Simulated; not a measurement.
# Eu2Hg4, PBE +U: a self-consistent calculation at fixed positions

Program: an electronic-structure code (development build), plane waves with its own PAW datasets. The cell is strained, with displaced atoms. It was generated, and needn't be a real material.

## Input

Lengths are in Å, energies in eV and positions fractional. Keys for the starting density, mixing and convergence are left out.

```yaml
crystal:
  lattice:
    - [5.022727, 0.032517, -0.045299]
    - [-2.516972, 4.400708, 3.77976]
    - [2.449433, -4.392476, 3.724897]
  atoms:
    - { symbol: Eu, position: [0.925094, 0.953572, 0.092202] }
    - { symbol: Eu, position: [0.953763, 0.488898, 0.426022] }
    - { symbol: Hg, position: [0.359944, 0.110577, 0.395632] }
    - { symbol: Hg, position: [0.328853, 0.586753, 0.968307] }
    - { symbol: Hg, position: [0.641089, 0.445671, 0.08854] }
    - { symbol: Hg, position: [0.628537, 0.84947, 0.566005] }
kpoints:
  mp_grid: { grid: [4, 3, 3], shift: [0.5, 0.0, 0.0] }
magnetization:
  spin_polarized: true
scf:
  occupations: { method: fermi_dirac }
hamiltonian:
  pseudopotentials: { kind: paw }
  xc: pbe
  hubbard:
    projectors: all-electron-ortho-atomic
    sites: [{ species: Eu, l: f, u: 6.3, j: 0.76 }]
basis:
  ecutwfc: 420
```

## Result

- Free energy: -72787.0935 eV per cell, -12131.1822 eV per atom (its zero depends on the PAW datasets)
- Energy extrapolated to zero smearing: -72787.0350 eV per cell
- Valence electrons: 114
- k-points at the start of the run: 18
- Spin: collinear
- Total spin moment of the cell: about 14.5 μB

Electrons near each atom are the smooth valence density's integral over a sphere (radii in Å: Eu 1.40, Hg 1.40). The spheres may overlap, only waves up to 11 Å⁻¹ are summed, and the values aren't ionic charges. The spin moments are the program's own, from other spheres that don't overlap.

| Atom | Electrons | Spin moment, μB |
|---|---|---|
| Eu 1 | 14.93 | 6.89 |
| Eu 2 | 14.94 | 6.88 |
| Hg 3 | 18.65 | 0.01 |
| Hg 4 | 18.76 | 0.00 |
| Hg 5 | 18.80 | 0.00 |
| Hg 6 | 18.63 | 0.01 |

Long-wave Fourier components of the smooth valence density, as its integral over the cell times exp(-iG·r), in electrons:

| h k l | d, Å | Re | Im |
|---|---|---|---|
| 0 1 0 | 5.723 | -8.29 | 9.26 |
| 0 0 1 | 5.710 | 1.29 | -23.4 |
| 0 1 -1 | 4.413 | -8.63 | 3.12 |
| 1 0 0 | 4.389 | -15.2 | 6.98 |
| 1 -1 1 | 4.341 | -4.55 | 2.36 |
| 1 -1 0 | 4.209 | 7.42 | 0.13 |
| 1 0 1 | 4.139 | 2.64 | -8.28 |
| 0 1 1 | 3.752 | -34.3 | 3.87 |
| 1 0 -1 | 3.060 | -0.84 | 2.64 |
| 1 1 0 | 3.037 | -5.38 | -0.84 |
| 1 -2 1 | 3.031 | -9.75 | -7.80 |
| 1 -1 2 | 3.001 | 10.1 | -11.3 |
| 1 -1 -1 | 2.873 | 37.2 | 6.42 |
| 1 -2 0 | 2.862 | 43.8 | -1.68 |

This state isn't known to be the ground state.
